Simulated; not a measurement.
# MoCl6K2, r2SCAN: a self-consistent calculation at fixed positions

Program: an electronic-structure code (development build), plane waves with its own PAW datasets. The cell is a slab in vacuum. It was generated, and needn't be a real material.

## Input

Lengths are in Å, energies in eV and positions fractional. Keys for the starting density, mixing and convergence are left out.

```yaml
crystal:
  lattice:
    - [7.029092, 0.0, 0.0]
    - [-3.533473, 6.039507, 0.0]
    - [0.0, 0.0, 19.81979646]
  atoms:
    - { symbol: Mo, position: [0.150803, 0.830307, 0.49962362] }
    - { symbol: Cl, position: [0.979271, 0.979495, 0.56518068] }
    - { symbol: Cl, position: [0.471351, 0.998686, 0.56863252] }
    - { symbol: Cl, position: [0.318114, 0.683872, 0.43181929] }
    - { symbol: Cl, position: [0.846596, 0.680473, 0.4356707] }
    - { symbol: Cl, position: [0.306799, 0.14465, 0.4318811] }
    - { symbol: Cl, position: [0.999393, 0.517152, 0.56381495] }
    - { symbol: K, position: [0.494944, 0.500342, 0.57113586] }
    - { symbol: K, position: [0.844165, 0.172692, 0.42886414] }
kpoints:
  mp_grid: { grid: [3, 3, 1], shift: [0.5, 0.0, 0.0] }
magnetization:
  spin_polarized: false
scf:
  occupations: { method: gaussian, width: 0.1971 }
  lower_state_search: "off"
hamiltonian:
  pseudopotentials: { kind: paw }
  xc: r2scan
efield:
  axis: 3
  dipole_correction: true
  amplitude: 0.264
basis:
  ecutwfc: 500
```

## Result

- Free energy: -14567.2543 eV per cell, -1618.5838 eV per atom (its zero depends on the PAW datasets)
- Energy extrapolated to zero smearing: -14567.1312 eV per cell
- Valence electrons: 74
- k-points at the start of the run: 5
- Spin: not polarised

Electrons near each atom are the smooth valence density's integral over a sphere (radii in Å: Mo 1.40, Cl 1.28, K 1.40). The spheres may overlap, only waves up to 11 Å⁻¹ are summed, and the values aren't ionic charges.

| Atom | Electrons |
|---|---|
| Mo 1 | 12.85 |
| Cl 2 | 6.28 |
| Cl 3 | 6.26 |
| Cl 4 | 6.28 |
| Cl 5 | 6.34 |
| Cl 6 | 6.29 |
| Cl 7 | 6.30 |
| K 8 | 7.77 |
| K 9 | 7.78 |

Long-wave Fourier components of the smooth valence density, as its integral over the cell times exp(-iG·r), in electrons:

| h k l | d, Å | Re | Im |
|---|---|---|---|
| 0 0 1 | 19.820 | -67.5 | -0.21 |
| 0 0 2 | 9.910 | 50.2 | 0.31 |
| 0 0 3 | 6.607 | -27.1 | -0.25 |
| 1 -1 0 | 6.084 | -4.85 | -11.3 |
| 1 0 0 | 6.067 | 8.42 | -10.1 |
| 0 1 0 | 6.040 | 6.48 | 11.4 |
| 1 -1 1 | 5.816 | 5.78 | 12.5 |
| 1 -1 -1 | 5.816 | 3.76 | 9.79 |
| 1 0 1 | 5.801 | -8.19 | 7.75 |
| 1 0 -1 | 5.801 | -8.42 | 11.9 |
| 0 1 1 | 5.777 | -7.12 | -12.7 |
| 0 1 -1 | 5.777 | -5.39 | -9.62 |
| 1 -1 2 | 5.185 | -6.33 | -13.0 |
| 1 -1 -2 | 5.185 | -2.83 | -8.24 |

This state isn't known to be the ground state.
